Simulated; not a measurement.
# W, r2SCAN: a self-consistent calculation at fixed positions

Program: an electronic-structure code (development build), plane waves with its own PAW datasets. The cell matches entry 9006504 of the Crystallography Open Database, at 1.022 times its volume per atom.

## Input

Lengths are in Å, energies in eV and positions fractional. Keys for the starting density, mixing and convergence are left out.

```yaml
crystal:
  lattice:
    - [-1.61748914, 1.61748914, 1.61748914]
    - [1.61748914, -1.61748914, 1.61748914]
    - [1.61748914, 1.61748914, -1.61748914]
  atoms:
    - { symbol: W, position: [0.0, 0.0, 0.0] }
kpoints:
  mp_grid: { grid: [8, 8, 8], shift: [0.0, 0.0, 0.0] }
magnetization:
  spin_polarized: false
scf:
  occupations: { method: fermi_dirac }
  lower_state_search: "off"
hamiltonian:
  pseudopotentials: { kind: paw }
  xc: r2scan
basis:
  ecutwfc: 500
```

## Result

- Free energy: -10397.2479 eV per cell, -10397.2479 eV per atom (its zero depends on the PAW datasets)
- Energy extrapolated to zero smearing: -10397.2449 eV per cell
- Valence electrons: 14
- k-points at the start of the run: 29
- Spin: not polarised

Electrons near each atom are the smooth valence density's integral over a sphere (radii in Å: W 1.40). The spheres may overlap, only waves up to 11 Å⁻¹ are summed, and the values aren't ionic charges.

| Atom | Electrons |
|---|---|
| W 1 | 12.48 |

Long-wave Fourier components of the smooth valence density, as its integral over the cell times exp(-iG·r), in electrons:

| h k l | d, Å | Re | Im |
|---|---|---|---|
| 1 0 0 | 2.288 | 4.95 | 0.00 |
| 0 0 1 | 2.288 | 4.95 | 0.00 |
| 0 1 0 | 2.288 | 4.95 | 0.00 |
| 0 1 -1 | 2.288 | 4.95 | 0.00 |
| 1 0 -1 | 2.288 | 4.95 | 0.00 |
| 1 -1 0 | 2.288 | 4.95 | 0.00 |
| 1 1 -1 | 1.617 | 2.27 | 0.00 |
| 1 -1 1 | 1.617 | 2.27 | 0.00 |
| 1 -1 -1 | 1.617 | 2.27 | 0.00 |
| 0 1 1 | 1.321 | 1.14 | 0.00 |
| 0 1 -2 | 1.321 | 1.14 | 0.00 |
| 0 2 -1 | 1.321 | 1.14 | 0.00 |
| 1 0 1 | 1.321 | 1.14 | 0.00 |
| 1 0 -2 | 1.321 | 1.14 | 0.00 |

This state isn't known to be the ground state.
